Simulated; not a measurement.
# RuNaH3, a composed functional: a self-consistent calculation at fixed positions

Program: an electronic-structure code (development build), plane waves with its own PAW datasets. The cell is a known structure type with other elements put in, then strained and with its atoms displaced. It was generated, and needn't be a real material.

## Input

Lengths are in Å, energies in eV and positions fractional. Keys for the starting density, mixing and convergence are left out.

```yaml
crystal:
  lattice:
    - [3.546652, -0.013601, 0.007891]
    - [-0.013601, 3.544116, 0.002849]
    - [0.007891, 0.002849, 3.534718]
  atoms:
    - { symbol: Ru, position: [0.038327, 0.99618, 0.980212] }
    - { symbol: Na, position: [0.514371, 0.506277, 0.523712] }
    - { symbol: H, position: [0.457582, 0.962298, 0.931653] }
    - { symbol: H, position: [0.015423, 0.502549, 0.031462] }
    - { symbol: H, position: [0.990516, 0.000388, 0.48232] }
kpoints:
  mp_grid: { grid: [3, 3, 3], shift: [0, 0, 0] }
magnetization:
  spin_polarized: false
scf:
  occupations: { method: gaussian, width: 0.0316 }
hamiltonian:
  pseudopotentials: { kind: paw }
  xc:
    exchange: hjs_pbesol
    correlation: pbesol
    exx: { coeff: 0.176, omega: 0.173 }
basis:
  ecutwfc: 420
```

## Result

The hybrid ran on the mesh above. Its free energy and density were then corrected to a 5×5×5 mesh, by adding the change that a PBEsol run showed between the two meshes.

- Free energy: -7355.4002 eV per cell, -1471.0800 eV per atom (its zero depends on the PAW datasets)
- Valence electrons: 28
- k-points at the start of the run: 14
- Spin: not polarised

Electrons near each atom are the smooth valence density's integral over a sphere (radii in Å: Ru 1.40, Na 1.40, H 0.66). The spheres may overlap, only waves up to 11 Å⁻¹ are summed, and the values aren't ionic charges.

| Atom | Electrons |
|---|---|
| Ru 1 | 15.43 |
| Na 2 | 8.44 |
| H 3 | 0.79 |
| H 4 | 0.70 |
| H 5 | 0.71 |

Long-wave Fourier components of the smooth valence density, as its integral over the cell times exp(-iG·r), in electrons:

| h k l | d, Å | Re | Im |
|---|---|---|---|
| 1 0 0 | 3.546 | 4.39 | -2.32 |
| 0 1 0 | 3.544 | 4.64 | 0.75 |
| 0 0 1 | 3.535 | 4.54 | 2.52 |
| 1 -1 0 | 2.517 | 13.3 | -2.43 |
| 1 0 1 | 2.509 | 13.4 | -3.07 |
| 0 1 1 | 2.505 | 13.2 | 0.46 |
| 0 1 -1 | 2.501 | 13.4 | -0.27 |
| 1 0 -1 | 2.498 | 12.9 | -2.37 |
| 1 1 0 | 2.497 | 13.3 | -2.74 |
| 1 -1 1 | 2.052 | -0.59 | 0.02 |
| 1 -1 -1 | 2.048 | -1.12 | -2.72 |
| 1 1 1 | 2.044 | -0.34 | 0.60 |
| 1 1 -1 | 2.035 | -1.09 | -2.19 |
| 2 0 0 | 1.773 | 9.75 | -2.66 |

This state isn't known to be the ground state.
